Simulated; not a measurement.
# Se4Sc4Sb2, a composed functional: a self-consistent calculation at fixed positions

Program: an electronic-structure code (development build), plane waves with its own PAW datasets. The cell is a known structure type with other elements put in, at an estimated volume. It was generated, and needn't be a real material.

## Input

Lengths are in Å, energies in eV and positions fractional. Keys for the starting density, mixing and convergence are left out.

```yaml
crystal:
  lattice:
    - [6.971655, 0.0, 0.0]
    - [0.0, 3.408402, 0.0]
    - [-2.667966, 0.0, 9.657679]
  atoms:
    - { symbol: Se, position: [0.2783, 0.25, 0.9891] }
    - { symbol: Se, position: [0.7217, 0.75, 0.0109] }
    - { symbol: Sc, position: [0.6645, 0.25, 0.4802] }
    - { symbol: Sc, position: [0.3355, 0.75, 0.5198] }
    - { symbol: Sb, position: [0.9971, 0.25, 0.3378] }
    - { symbol: Sb, position: [0.0029, 0.75, 0.6622] }
    - { symbol: Se, position: [0.526, 0.25, 0.6933] }
    - { symbol: Se, position: [0.474, 0.75, 0.3067] }
    - { symbol: Sc, position: [0.8943, 0.25, 0.8857] }
    - { symbol: Sc, position: [0.1057, 0.75, 0.1143] }
kpoints:
  mp_grid: { grid: [3, 5, 2], shift: [0.0, 0.5, 0.5] }
magnetization:
  spin_polarized: false
scf:
  occupations: { method: fermi_dirac }
  lower_state_search: "off"
hamiltonian:
  pseudopotentials: { kind: paw }
  xc:
    exchange: { pbe: { weight: 1.0, kappa: 0.888, mu: 0.2491 } }
    correlation: lyp
basis:
  ecutwfc: 420
```

## Result

- Free energy: -43548.7815 eV per cell, -4354.8781 eV per atom (its zero depends on the PAW datasets)
- Energy extrapolated to zero smearing: -43548.7200 eV per cell
- Valence electrons: 138
- k-points at the start of the run: 9
- Spin: not polarised

Electrons near each atom are the smooth valence density's integral over a sphere (radii in Å: Se 1.40, Sc 1.40, Sb 1.40). The spheres may overlap, only waves up to 11 Å⁻¹ are summed, and the values aren't ionic charges.

| Atom | Electrons |
|---|---|
| Se 1 | 15.11 |
| Se 2 | 15.11 |
| Sc 3 | 9.81 |
| Sc 4 | 9.81 |
| Sb 5 | 13.18 |
| Sb 6 | 13.18 |
| Se 7 | 15.25 |
| Se 8 | 15.25 |
| Sc 9 | 9.76 |
| Sc 10 | 9.76 |

Long-wave Fourier components of the smooth valence density, as its integral over the cell times exp(-iG·r), in electrons:

| h k l | d, Å | Re | Im |
|---|---|---|---|
| 0 0 1 | 9.658 | 0.23 | 0.00 |
| 1 0 0 | 6.720 | -2.42 | 0.00 |
| 1 0 -1 | 6.368 | 19.6 | 0.00 |
| 1 0 1 | 4.934 | 3.93 | 0.00 |
| 0 0 2 | 4.829 | 14.5 | 0.00 |
| 1 0 -2 | 4.535 | 5.91 | 0.00 |
| 1 0 2 | 3.504 | -7.04 | 0.00 |
| 2 0 -1 | 3.473 | -28.0 | 0.00 |
| 2 0 0 | 3.360 | 16.2 | 0.00 |
| 1 0 -3 | 3.261 | -8.01 | 0.00 |
| 0 0 3 | 3.219 | 41.5 | 0.00 |
| 0 1 1 | 3.214 | 13.9 | 0.00 |
| 0 1 -1 | 3.214 | -13.9 | 0.00 |
| 2 0 -2 | 3.184 | -35.2 | 0.00 |

This state isn't known to be the ground state.
